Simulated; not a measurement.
# Ge2SmCo2, PBE: a self-consistent calculation at fixed positions

Program: an electronic-structure code (development build), plane waves with its own PAW datasets. The cell is a known structure type with other elements put in, then strained and with its atoms displaced. It was generated, and needn't be a real material.

## Input

Lengths are in Å, energies in eV and positions fractional. Keys for the starting density, mixing and convergence are left out.

```yaml
crystal:
  lattice:
    - [-0.002471, 4.046671, 0.004166]
    - [4.045791, -0.002471, -0.001148]
    - [2.023069, 2.016985, -4.960553]
  atoms:
    - { symbol: Ge, position: [0.361193, 0.38093, 0.252946] }
    - { symbol: Ge, position: [0.630949, 0.646477, 0.703425] }
    - { symbol: Sm, position: [0.983372, 0.997387, 0.02356] }
    - { symbol: Co, position: [0.777954, 0.260455, 0.467874] }
    - { symbol: Co, position: [0.255247, 0.77567, 0.485335] }
kpoints:
  mp_grid: { grid: [5, 5, 4], shift: [0.5, 0.0, 0.5] }
magnetization:
  spin_polarized: false
scf:
  occupations: { method: fermi_dirac }
  lower_state_search: "off"
hamiltonian:
  pseudopotentials: { kind: paw }
  xc: pbe
basis:
  ecutwfc: 420
```

## Result

- Free energy: -27084.9401 eV per cell, -5416.9880 eV per atom (its zero depends on the PAW datasets)
- Energy extrapolated to zero smearing: -27084.5024 eV per cell
- Valence electrons: 78
- k-points at the start of the run: 50
- Spin: not polarised

Electrons near each atom are the smooth valence density's integral over a sphere (radii in Å: Ge 1.40, Sm 1.40, Co 1.39). The spheres may overlap, only waves up to 11 Å⁻¹ are summed, and the values aren't ionic charges.

| Atom | Electrons |
|---|---|
| Ge 1 | 13.44 |
| Ge 2 | 13.32 |
| Sm 3 | 13.72 |
| Co 4 | 16.97 |
| Co 5 | 16.95 |

Long-wave Fourier components of the smooth valence density, as its integral over the cell times exp(-iG·r), in electrons:

| h k l | d, Å | Re | Im |
|---|---|---|---|
| 0 0 1 | 4.962 | -21.3 | -6.77 |
| 1 0 0 | 3.750 | -1.94 | 0.53 |
| 0 1 1 | 3.747 | -6.09 | -2.17 |
| 0 1 0 | 3.746 | -2.72 | 1.27 |
| 1 0 1 | 3.744 | -3.65 | -2.71 |
| 1 -1 0 | 2.863 | 2.40 | 2.60 |
| 1 1 1 | 2.859 | 2.37 | 2.96 |
| 1 0 -1 | 2.564 | 18.9 | 0.90 |
| 0 1 2 | 2.562 | 25.5 | 1.49 |
| 0 1 -1 | 2.560 | 21.6 | -2.10 |
| 1 0 2 | 2.559 | 20.7 | 2.89 |
| 1 -1 -1 | 2.482 | 25.9 | -1.37 |
| 0 0 2 | 2.481 | 12.2 | 0.00 |
| 1 1 0 | 2.479 | 27.0 | -3.94 |

This state isn't known to be the ground state.
